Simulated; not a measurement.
# Bi2K4Ag2, a composed functional: a self-consistent calculation at fixed positions

Program: an electronic-structure code (development build), plane waves with its own PAW datasets. The cell is a crystal's, with a point defect. It was generated, and needn't be a real material.

## Input

Lengths are in Å, energies in eV and positions fractional. Keys for the starting density, mixing and convergence are left out.

```yaml
crystal:
  lattice:
    - [5.214999, 4.173902, 0.037079]
    - [5.219207, -4.179205, 0.065441]
    - [-0.061454, 0.021424, -6.237667]
  atoms:
    - { symbol: Bi, position: [0.224677, 0.769814, 0.746759] }
    - { symbol: Bi, position: [0.771329, 0.225866, 0.256847] }
    - { symbol: K, position: [0.500733, 0.49656, 0.998158] }
    - { symbol: Ag, position: [0.509304, 0.507646, 0.501018] }
    - { symbol: Ag, position: [0.681188, 0.978999, 0.735349] }
    - { symbol: K, position: [0.323997, 0.023933, 0.246696] }
    - { symbol: K, position: [0.975686, 0.67585, 0.256166] }
    - { symbol: K, position: [0.024028, 0.320997, 0.75391] }
kpoints:
  mp_grid: { grid: [2, 2, 2], shift: [0, 0, 0] }
magnetization:
  spin_polarized: false
scf:
  occupations: { method: cold, width: 0.0126 }
hamiltonian:
  pseudopotentials: { kind: paw }
  xc: { preset: r2scan0, exx: 0.167 }
basis:
  ecutwfc: 500
```

## Result

The hybrid ran on the mesh above. Its free energy and density were then corrected to a 3×3×3 mesh, by adding the change that an r2SCAN run showed between the two meshes.

- Free energy: -46195.6320 eV per cell, -5774.4540 eV per atom (its zero depends on the PAW datasets)
- Valence electrons: 104
- k-points at the start of the run: 8
- Spin: not polarised

Electrons near each atom are the smooth valence density's integral over a sphere (radii in Å: Bi 1.40, K 1.40, Ag 1.40). The spheres may overlap, only waves up to 11 Å⁻¹ are summed, and the values aren't ionic charges.

| Atom | Electrons |
|---|---|
| Bi 1 | 12.99 |
| Bi 2 | 12.99 |
| K 3 | 8.04 |
| Ag 4 | 18.11 |
| Ag 5 | 17.82 |
| K 6 | 7.84 |
| K 7 | 7.84 |
| K 8 | 7.84 |

Long-wave Fourier components of the smooth valence density, as the integral over the cell of the density times exp(-iG·r), in electrons:

| h k l | d, Å | Re | Im |
|---|---|---|---|
| 0 1 0 | 6.523 | -3.23 | 1.81 |
| 1 0 0 | 6.518 | -16.7 | 10.0 |
| 0 0 1 | 6.237 | -12.1 | 9.78 |
| 1 1 0 | 5.216 | 26.7 | 7.06 |
| 0 1 -1 | 4.548 | 21.1 | -9.86 |
| 1 0 -1 | 4.522 | 5.26 | 0.87 |
| 1 0 1 | 4.490 | 13.4 | -6.11 |
| 0 1 1 | 4.469 | -5.61 | 7.38 |
| 1 -1 0 | 4.176 | -9.22 | 8.23 |
| 1 1 -1 | 4.041 | -0.92 | 4.25 |
| 1 1 1 | 3.963 | -16.2 | -4.00 |
| 1 -1 1 | 3.481 | -32.0 | -3.14 |
| 1 -1 -1 | 3.459 | 16.8 | 1.06 |
| 0 2 0 | 3.262 | 13.8 | 0.22 |

This state isn't known to be the ground state.
